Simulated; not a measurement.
# NaCl, r2SCAN: a self-consistent calculation at fixed positions

Program: an electronic-structure code (development build), plane waves with its own PAW datasets. The cell matches entry 9006380 of the Crystallography Open Database, at 0.997 times its volume per atom.

## Input

Lengths are in Å, energies in eV and positions fractional. Keys for the starting density, mixing and convergence are left out.

```yaml
crystal:
  lattice:
    - [0.0, 2.85373121, 2.85373121]
    - [2.85373121, 0.0, 2.85373121]
    - [2.85373121, 2.85373121, 0.0]
  atoms:
    - { symbol: Na, position: [0.0, 0.0, 0.0] }
    - { symbol: Cl, position: [0.5, 0.5, 0.5] }
kpoints:
  mp_grid: { grid: [6, 6, 6], shift: [0.0, 0.0, 0.0] }
magnetization:
  spin_polarized: false
scf:
  occupations: { method: fermi_dirac }
hamiltonian:
  pseudopotentials: { kind: paw }
  xc: r2scan
basis:
  ecutwfc: 500
```

## Result

- Free energy: -2576.3175 eV per cell, -1288.1588 eV per atom (its zero depends on the PAW datasets)
- Energy extrapolated to zero smearing: -2576.3175 eV per cell
- Valence electrons: 16
- k-points at the start of the run: 16
- Spin: not polarised

Electrons near each atom are the smooth valence density's integral over a sphere (radii in Å: Na 1.40, Cl 1.28). The spheres may overlap, only waves up to 11 Å⁻¹ are summed, and the values aren't ionic charges.

| Atom | Electrons |
|---|---|
| Na 1 | 8.22 |
| Cl 2 | 6.25 |

Long-wave Fourier components of the smooth valence density, as its integral over the cell times exp(-iG·r), in electrons:

| h k l | d, Å | Re | Im |
|---|---|---|---|
| 0 0 1 | 3.295 | 2.86 | 0.00 |
| 0 1 0 | 3.295 | 2.86 | 0.00 |
| 1 0 0 | 3.295 | 2.86 | 0.00 |
| 1 1 1 | 3.295 | 2.86 | 0.00 |
| 0 1 1 | 2.854 | 9.81 | 0.00 |
| 1 0 1 | 2.854 | 9.81 | 0.00 |
| 1 1 0 | 2.854 | 9.81 | 0.00 |
| 0 1 -1 | 2.018 | 6.78 | 0.00 |
| 1 0 -1 | 2.018 | 6.78 | 0.00 |
| 1 1 2 | 2.018 | 6.78 | 0.00 |
| 1 -1 0 | 2.018 | 6.78 | 0.00 |
| 1 2 1 | 2.018 | 6.78 | 0.00 |
| 2 1 1 | 2.018 | 6.78 | 0.00 |
| 0 1 2 | 1.721 | 4.03 | 0.00 |

This state isn't known to be the ground state.
